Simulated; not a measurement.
# S2Mo2Cs2, a composed functional: a self-consistent calculation at fixed positions

Program: an electronic-structure code (development build), plane waves with its own PAW datasets. The cell is a known structure type with other elements put in, then strained and with its atoms displaced. It was generated, and needn't be a real material.

## Input

Lengths are in Å, energies in eV and positions fractional. Keys for the starting density, mixing and convergence are left out.

```yaml
crystal:
  lattice:
    - [4.698919, -0.004627, 0.006838]
    - [-0.004627, 4.706942, 0.003723]
    - [0.011143, 0.006067, 7.666993]
  atoms:
    - { symbol: S, position: [0.206094, 0.246785, 0.221771] }
    - { symbol: S, position: [0.781439, 0.738502, 0.764559] }
    - { symbol: Mo, position: [0.714698, 0.236595, 0.025021] }
    - { symbol: Mo, position: [0.23518, 0.751599, 0.99013] }
    - { symbol: Cs, position: [0.249979, 0.221074, 0.690202] }
    - { symbol: Cs, position: [0.778386, 0.754693, 0.34518] }
kpoints:
  mp_grid: { grid: [4, 4, 3], shift: [0.0, 0.5, 0.5] }
magnetization:
  spin_polarized: false
scf:
  occupations: { method: fermi_dirac }
  lower_state_search: "off"
hamiltonian:
  pseudopotentials: { kind: paw }
  xc: { exchange: { pbe: 0.79, b88: 0.21 }, correlation: pbesol }
basis:
  ecutwfc: 420
```

## Result

- Free energy: -23113.9360 eV per cell, -3852.3227 eV per atom (its zero depends on the PAW datasets)
- Energy extrapolated to zero smearing: -23113.7911 eV per cell
- Valence electrons: 58
- k-points at the start of the run: 24
- Spin: not polarised

Electrons near each atom are the smooth valence density's integral over a sphere (radii in Å: S 1.32, Mo 1.40, Cs 1.40). The spheres may overlap, only waves up to 11 Å⁻¹ are summed, and the values aren't ionic charges.

| Atom | Electrons |
|---|---|
| S 1 | 5.19 |
| S 2 | 5.18 |
| Mo 3 | 12.23 |
| Mo 4 | 12.24 |
| Cs 5 | 6.76 |
| Cs 6 | 6.75 |

Long-wave Fourier components of the smooth valence density, as its integral over the cell times exp(-iG·r), in electrons:

| h k l | d, Å | Re | Im |
|---|---|---|---|
| 0 0 1 | 7.667 | 19.7 | -0.35 |
| 0 1 0 | 4.707 | 1.97 | 0.15 |
| 1 0 0 | 4.699 | 1.66 | -0.17 |
| 0 1 1 | 4.014 | -1.04 | -0.92 |
| 1 0 1 | 4.011 | 1.42 | -2.06 |
| 0 1 -1 | 4.008 | 2.10 | -1.31 |
| 1 0 -1 | 4.001 | -4.38 | -0.90 |
| 0 0 2 | 3.833 | 6.47 | -1.31 |
| 1 -1 0 | 3.329 | -3.68 | -3.28 |
| 1 1 0 | 3.322 | 3.37 | 2.84 |
| 1 -1 1 | 3.054 | -16.2 | -0.29 |
| 1 -1 -1 | 3.052 | -19.1 | -2.41 |
| 1 1 1 | 3.052 | 17.6 | 1.58 |
| 1 1 -1 | 3.045 | 17.1 | 3.86 |

This state isn't known to be the ground state.
